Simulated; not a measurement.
# Ta4Ni2, PBE0: a self-consistent calculation at fixed positions

Program: an electronic-structure code (development build), plane waves with its own PAW datasets. The cell matches entry 1524530 of the Crystallography Open Database, at 1.015 times its volume per atom.

## Input

Lengths are in Å, energies in eV and positions fractional. Keys for the starting density, mixing and convergence are left out.

```yaml
crystal:
  lattice:
    - [-3.11372417, 3.11372417, 2.44193956]
    - [3.11372417, -3.11372417, 2.44193956]
    - [3.11372417, 3.11372417, -2.44193956]
  atoms:
    - { symbol: Ta, position: [0.6588, 0.1588, 0.8176], spin: 0.0 }
    - { symbol: Ta, position: [0.1588, 0.3412, 0.5], spin: 0.0 }
    - { symbol: Ta, position: [0.3412, 0.8412, 0.1824], spin: 0.0 }
    - { symbol: Ta, position: [0.8412, 0.6588, 0.5], spin: 0.0 }
    - { symbol: Ni, position: [0.25, 0.25, 0.0], spin: 2.0 }
    - { symbol: Ni, position: [0.75, 0.75, 0.0], spin: 2.0 }
kpoints:
  mp_grid: { grid: [5, 5, 4], shift: [0, 0, 0] }
magnetization:
  spin_polarized: true
scf:
  occupations: { method: fermi_dirac }
hamiltonian:
  pseudopotentials: { kind: paw }
  xc: pbe0
basis:
  ecutwfc: 420
```

## Result

- Free energy: -51398.1211 eV per cell, -8566.3535 eV per atom (its zero depends on the PAW datasets)
- Energy extrapolated to zero smearing: -51398.1007 eV per cell
- Valence electrons: 88
- k-points at the start of the run: 33
- Spin: collinear, with every site's spin moment under 0.01 μB

Electrons near each atom are the smooth valence density's integral over a sphere (radii in Å: Ta 1.40, Ni 1.38). The spheres may overlap, only waves up to 11 Å⁻¹ are summed, and the values aren't ionic charges.

| Atom | Electrons |
|---|---|
| Ta 1 | 11.19 |
| Ta 2 | 11.19 |
| Ta 3 | 11.19 |
| Ta 4 | 11.19 |
| Ni 5 | 18.31 |
| Ni 6 | 18.31 |

Long-wave Fourier components of the smooth valence density, as its integral over the cell times exp(-iG·r), in electrons:

| h k l | d, Å | Re | Im |
|---|---|---|---|
| 0 0 1 | 4.404 | 20.5 | 0.00 |
| 1 -1 0 | 4.404 | 20.5 | 0.00 |
| 1 -1 1 | 3.114 | 16.6 | 0.00 |
| 1 -1 -1 | 3.114 | 16.6 | 0.00 |
| 1 1 -1 | 2.442 | -5.01 | 0.00 |
| 0 1 1 | 2.419 | 14.6 | 0.00 |
| 0 1 -2 | 2.419 | -14.6 | 0.00 |
| 1 0 1 | 2.419 | -14.6 | 0.00 |
| 1 0 -2 | 2.419 | 14.6 | 0.00 |
| 1 -2 0 | 2.419 | -14.6 | 0.00 |
| 1 -2 1 | 2.419 | 14.6 | 0.00 |
| 2 -1 0 | 2.419 | 14.6 | 0.00 |
| 2 -1 -1 | 2.419 | -14.6 | 0.00 |
| 0 0 2 | 2.202 | 25.3 | 0.00 |

This state isn't known to be the ground state.
